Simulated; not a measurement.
# Mg2Bi4O8, a composed functional: a self-consistent calculation at fixed positions

Program: an electronic-structure code (development build), plane waves with its own PAW datasets. The cell is a known structure type with other elements put in, at an estimated volume, with no exact symmetry. It was generated, and needn't be a real material.

## Input

Lengths are in Å, energies in eV and positions fractional. Keys for the starting density, mixing and convergence are left out.

```yaml
crystal:
  lattice:
    - [-0.04539325, 4.72254579, 4.77567567]
    - [4.41888438, 0.09799497, 4.63228745]
    - [4.39793205, 4.55820524, 0.11894731]
  atoms:
    - { symbol: Mg, position: [0.112129, 0.122239, 0.125042] }
    - { symbol: Mg, position: [0.884144, 0.880576, 0.878059] }
    - { symbol: Bi, position: [0.527321, 0.492957, 0.498542] }
    - { symbol: Bi, position: [0.972067, 0.508683, 0.502288] }
    - { symbol: Bi, position: [0.495653, 0.49049, 0.99661] }
    - { symbol: Bi, position: [0.469552, 0.047448, 0.478985] }
    - { symbol: O, position: [0.283934, 0.261385, 0.247827] }
    - { symbol: O, position: [0.275691, 0.786297, 0.727926] }
    - { symbol: O, position: [0.267354, 0.224956, 0.735395] }
    - { symbol: O, position: [0.747327, 0.301871, 0.728372] }
    - { symbol: O, position: [0.673447, 0.327882, 0.280001] }
    - { symbol: O, position: [0.6876, 0.793734, 0.750964] }
    - { symbol: O, position: [0.221637, 0.745846, 0.266245] }
    - { symbol: O, position: [0.732408, 0.691301, 0.339233] }
kpoints:
  mp_grid: { grid: [4, 4, 4], shift: [0.0, 0.0, 0.0] }
magnetization:
  spin_polarized: false
scf:
  occupations: { method: fermi_dirac }
  lower_state_search: "off"
hamiltonian:
  pseudopotentials: { kind: paw }
  xc: { exchange: r2scan, correlation: pbesol }
basis:
  ecutwfc: 500
```

## Result

- Free energy: -58106.3254 eV per cell, -4150.4518 eV per atom (its zero depends on the PAW datasets)
- Energy extrapolated to zero smearing: -58106.3245 eV per cell
- Valence electrons: 128
- k-points at the start of the run: 36
- Spin: not polarised

Electrons near each atom are the smooth valence density's integral over a sphere (radii in Å: Mg 1.40, Bi 1.40, O 0.95). The spheres may overlap, only waves up to 11 Å⁻¹ are summed, and the values aren't ionic charges.

| Atom | Electrons |
|---|---|
| Mg 1 | 9.19 |
| Mg 2 | 8.86 |
| Bi 3 | 14.04 |
| Bi 4 | 13.41 |
| Bi 5 | 13.21 |
| Bi 6 | 13.60 |
| O 7 | 5.97 |
| O 8 | 5.81 |
| O 9 | 5.88 |
| O 10 | 6.00 |
| O 11 | 6.09 |
| O 12 | 5.73 |
| O 13 | 5.76 |
| O 14 | 6.07 |

Long-wave Fourier components of the smooth valence density, as its integral over the cell times exp(-iG·r), in electrons:

| h k l | d, Å | Re | Im |
|---|---|---|---|
| 1 0 0 | 5.389 | -17.7 | 0.59 |
| 1 1 1 | 5.316 | 17.9 | 3.67 |
| 0 1 0 | 5.175 | -14.6 | -3.60 |
| 0 0 1 | 5.142 | -17.5 | -0.27 |
| 1 1 0 | 4.639 | 1.69 | -5.03 |
| 1 0 1 | 4.585 | 0.52 | -3.79 |
| 0 1 1 | 4.431 | 1.90 | 5.09 |
| 2 1 1 | 3.358 | -16.4 | -4.53 |
| 1 0 -1 | 3.212 | 15.9 | -4.41 |
| 1 -1 0 | 3.210 | 16.4 | -14.3 |
| 1 2 1 | 3.196 | -13.3 | -6.17 |
| 0 1 -1 | 3.172 | 17.0 | -4.10 |
| 1 1 2 | 3.163 | -15.1 | -1.86 |
| 2 1 0 | 2.834 | -16.7 | 0.39 |

This state isn't known to be the ground state.
